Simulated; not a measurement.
# OBaGaH, PBE: a self-consistent calculation at fixed positions

Program: an electronic-structure code (development build), plane waves with its own PAW datasets. The cell is a known structure type with other elements put in, then strained and with its atoms displaced. It was generated, and needn't be a real material.

## Input

Lengths are in Å, energies in eV and positions fractional. Keys for the starting density, mixing and convergence are left out.

```yaml
crystal:
  lattice:
    - [2.083705, 3.471298, -0.020598]
    - [-2.009494, 3.428452, 0.005113]
    - [-0.030783, -0.010704, 4.844869]
  atoms:
    - { symbol: O, position: [0.314412, 0.350224, 0.417421] }
    - { symbol: Ba, position: [0.019541, 0.990888, 0.000886] }
    - { symbol: Ga, position: [0.621601, 0.706679, 0.552673] }
    - { symbol: H, position: [0.681208, 0.688262, 0.87851] }
kpoints:
  mp_grid: { grid: [5, 5, 4], shift: [0.5, 0.5, 0.0] }
magnetization:
  spin_polarized: false
scf:
  occupations: { method: fermi_dirac }
  lower_state_search: "off"
hamiltonian:
  pseudopotentials: { kind: paw }
  xc: pbe
basis:
  ecutwfc: 420
```

## Result

- Free energy: -10315.8332 eV per cell, -2578.9583 eV per atom (its zero depends on the PAW datasets)
- Energy extrapolated to zero smearing: -10315.8231 eV per cell
- Valence electrons: 30
- k-points at the start of the run: 51
- Spin: not polarised

Electrons near each atom are the smooth valence density's integral over a sphere (radii in Å: O 0.95, Ba 1.40, Ga 1.40, H 0.66). The spheres may overlap, only waves up to 11 Å⁻¹ are summed, and the values aren't ionic charges.

| Atom | Electrons |
|---|---|
| O 1 | 5.43 |
| Ba 2 | 7.45 |
| Ga 3 | 11.98 |
| H 4 | 0.75 |

Long-wave Fourier components of the smooth valence density, as its integral over the cell times exp(-iG·r), in electrons:

| h k l | d, Å | Re | Im |
|---|---|---|---|
| 0 0 1 | 4.845 | -8.27 | 1.36 |
| 1 0 0 | 3.553 | -4.94 | 2.51 |
| 0 1 0 | 3.487 | -1.46 | 6.50 |
| 1 1 0 | 3.449 | -3.36 | -5.30 |
| 1 0 -1 | 2.883 | 14.9 | -0.76 |
| 1 0 1 | 2.847 | 5.95 | -3.59 |
| 0 1 1 | 2.842 | 2.42 | -3.97 |
| 0 1 -1 | 2.819 | 12.2 | -4.57 |
| 1 1 -1 | 2.816 | 3.79 | 4.05 |
| 1 1 1 | 2.804 | 13.1 | 2.87 |
| 0 0 2 | 2.422 | 10.2 | -1.08 |
| 1 -1 0 | 2.046 | 10.7 | 4.13 |
| 2 1 0 | 2.023 | 11.1 | 2.22 |
| 1 0 -2 | 2.014 | -8.34 | 0.40 |

This state isn't known to be the ground state.
